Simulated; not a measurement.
# Tl2Au2Sb2Se6, a composed functional: a self-consistent calculation at fixed positions

Program: an electronic-structure code (development build), plane waves with its own PAW datasets. The cell is a known structure type with other elements put in, at an estimated volume. It was generated, and needn't be a real material.

## Input

Lengths are in Å, energies in eV and positions fractional. Keys for the starting density, mixing and convergence are left out.

```yaml
crystal:
  lattice:
    - [6.170905, 3.613561, 0.0]
    - [6.170905, -3.613561, 0.0]
    - [-1.952754, -3.613561, -7.253919]
  atoms:
    - { symbol: Tl, position: [0.0527, 0.28499, 0.76771] }
    - { symbol: Tl, position: [0.9473, 0.71501, 0.23229] }
    - { symbol: Au, position: [0.2386, 0.7614, 0.0] }
    - { symbol: Au, position: [0.7614, 0.2386, 0.0] }
    - { symbol: Sb, position: [0.3787, 0.0303, 0.3484] }
    - { symbol: Sb, position: [0.6213, 0.9697, 0.6516] }
    - { symbol: Se, position: [0.42261, 0.2355, 0.18711] }
    - { symbol: Se, position: [0.57739, 0.7645, 0.81289] }
    - { symbol: Se, position: [0.99352, 0.80697, 0.67271] }
    - { symbol: Se, position: [0.52032, 0.67919, 0.32729] }
    - { symbol: Se, position: [0.00648, 0.19303, 0.32729] }
    - { symbol: Se, position: [0.47968, 0.32081, 0.67271] }
kpoints:
  mp_grid: { grid: [4, 3, 3], shift: [0.5, 0.5, 0.0] }
magnetization:
  spin_polarized: false
scf:
  occupations: { method: fermi_dirac }
  lower_state_search: "off"
hamiltonian:
  pseudopotentials: { kind: paw }
  xc: { exchange: r2scan, correlation: pbesol }
basis:
  ecutwfc: 500
```

## Result

- Free energy: -95218.3740 eV per cell, -7934.8645 eV per atom (its zero depends on the PAW datasets)
- Energy extrapolated to zero smearing: -95218.3740 eV per cell
- Valence electrons: 190
- k-points at the start of the run: 18
- Spin: not polarised

Electrons near each atom are the smooth valence density's integral over a sphere (radii in Å: Tl 1.40, Au 1.40, Sb 1.40, Se 1.40). The spheres may overlap, only waves up to 11 Å⁻¹ are summed, and the values aren't ionic charges.

| Atom | Electrons |
|---|---|
| Tl 1 | 11.13 |
| Tl 2 | 11.13 |
| Au 3 | 17.86 |
| Au 4 | 17.86 |
| Sb 5 | 14.12 |
| Sb 6 | 14.12 |
| Se 7 | 15.32 |
| Se 8 | 15.32 |
| Se 9 | 15.36 |
| Se 10 | 15.36 |
| Se 11 | 15.36 |
| Se 12 | 15.36 |

Long-wave Fourier components of the smooth valence density, as its integral over the cell times exp(-iG·r), in electrons:

| h k l | d, Å | Re | Im |
|---|---|---|---|
| 0 0 1 | 7.254 | 5.51 | 0.00 |
| 0 1 0 | 5.984 | 22.9 | 0.00 |
| 1 0 -1 | 5.984 | 22.9 | 0.00 |
| 1 1 0 | 5.959 | 2.92 | 0.00 |
| 0 1 1 | 5.428 | -20.5 | 0.00 |
| 1 0 0 | 5.428 | -20.5 | 0.00 |
| 1 1 -1 | 5.335 | 47.3 | 0.00 |
| 1 1 1 | 4.110 | 7.99 | 0.00 |
| 0 1 -1 | 4.085 | 1.55 | 0.00 |
| 1 0 -2 | 4.085 | 1.55 | 0.00 |
| 0 0 2 | 3.627 | -40.1 | 0.00 |
| 1 -1 -1 | 3.614 | -14.3 | 0.00 |
| 0 1 2 | 3.581 | -10.9 | 0.00 |
| 1 0 1 | 3.581 | -10.9 | 0.00 |

This state isn't known to be the ground state.
